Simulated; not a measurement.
# Hg8I4O4, r2SCAN: a self-consistent calculation at fixed positions

Program: an electronic-structure code (development build), plane waves with its own PAW datasets. The cell is a slab in vacuum. It was generated, and needn't be a real material.

## Input

Lengths are in Å, energies in eV and positions fractional. Keys for the starting density, mixing and convergence are left out.

```yaml
crystal:
  lattice:
    - [9.854345, 0.0, 0.0]
    - [0.917015, 6.441657, 0.0]
    - [0.0, 0.0, 16.86548]
  atoms:
    - { symbol: Hg, position: [0.628731, 0.837813, 0.305952] }
    - { symbol: Hg, position: [0.91295, 0.767886, 0.36155] }
    - { symbol: Hg, position: [0.06247, 0.238292, 0.111613] }
    - { symbol: Hg, position: [0.837033, 0.284192, 0.035019] }
    - { symbol: Hg, position: [0.392516, 0.820771, 0.146025] }
    - { symbol: Hg, position: [0.296638, 0.754039, 0.345486] }
    - { symbol: Hg, position: [0.330881, 0.252769, 0.256422] }
    - { symbol: Hg, position: [0.449603, 0.306747, 0.050277] }
    - { symbol: I, position: [0.136467, 0.706431, 0.172147] }
    - { symbol: I, position: [0.72868, 0.859419, 0.087191] }
    - { symbol: I, position: [0.613532, 0.356313, 0.224908] }
    - { symbol: I, position: [0.026382, 0.233902, 0.305906] }
    - { symbol: O, position: [0.433639, 0.90365, 0.266725] }
    - { symbol: O, position: [0.391138, 0.643163, 0.032116] }
    - { symbol: O, position: [0.296015, 0.144841, 0.140978] }
    - { symbol: O, position: [0.34319, 0.429918, 0.372991] }
kpoints:
  mp_grid: { grid: [2, 3, 1], shift: [0.0, 0.0, 0.0] }
magnetization:
  spin_polarized: false
scf:
  occupations: { method: fermi_dirac }
  lower_state_search: "off"
hamiltonian:
  pseudopotentials: { kind: paw }
  xc: r2scan
basis:
  ecutwfc: 500
```

## Result

- Free energy: -142996.6221 eV per cell, -8937.2889 eV per atom (its zero depends on the PAW datasets)
- Energy extrapolated to zero smearing: -142996.5596 eV per cell
- Valence electrons: 252
- k-points at the start of the run: 4
- Spin: not polarised

Electrons near each atom are the smooth valence density's integral over a sphere (radii in Å: Hg 1.40, I 1.40, O 0.95). The spheres may overlap, only waves up to 11 Å⁻¹ are summed, and the values aren't ionic charges.

| Atom | Electrons |
|---|---|
| Hg 1 | 18.52 |
| Hg 2 | 18.40 |
| Hg 3 | 18.46 |
| Hg 4 | 18.48 |
| Hg 5 | 18.59 |
| Hg 6 | 18.47 |
| Hg 7 | 18.53 |
| Hg 8 | 18.36 |
| I 9 | 15.07 |
| I 10 | 15.00 |
| I 11 | 15.04 |
| I 12 | 15.01 |
| O 13 | 5.64 |
| O 14 | 5.40 |
| O 15 | 5.56 |
| O 16 | 5.42 |

Long-wave Fourier components of the smooth valence density, as its integral over the cell times exp(-iG·r), in electrons:

| h k l | d, Å | Re | Im |
|---|---|---|---|
| 0 0 1 | 16.866 | 57.3 | -179 |
| 1 0 0 | 9.756 | -19.9 | -25.0 |
| 1 0 1 | 8.445 | -40.9 | 20.2 |
| 1 0 -1 | 8.445 | 16.2 | -12.0 |
| 0 0 2 | 8.433 | -42.7 | -28.8 |
| 0 1 0 | 6.442 | 7.27 | -2.72 |
| 1 0 2 | 6.380 | 5.25 | 37.4 |
| 1 0 -2 | 6.380 | 20.3 | 16.4 |
| 0 1 1 | 6.018 | 6.23 | -49.3 |
| 0 1 -1 | 6.018 | -11.1 | -27.7 |
| 1 1 0 | 5.762 | -3.74 | -6.83 |
| 0 0 3 | 5.622 | 43.7 | -30.2 |
| 1 1 1 | 5.452 | 3.55 | -0.94 |
| 1 1 -1 | 5.452 | 17.5 | -23.9 |

This state isn't known to be the ground state.
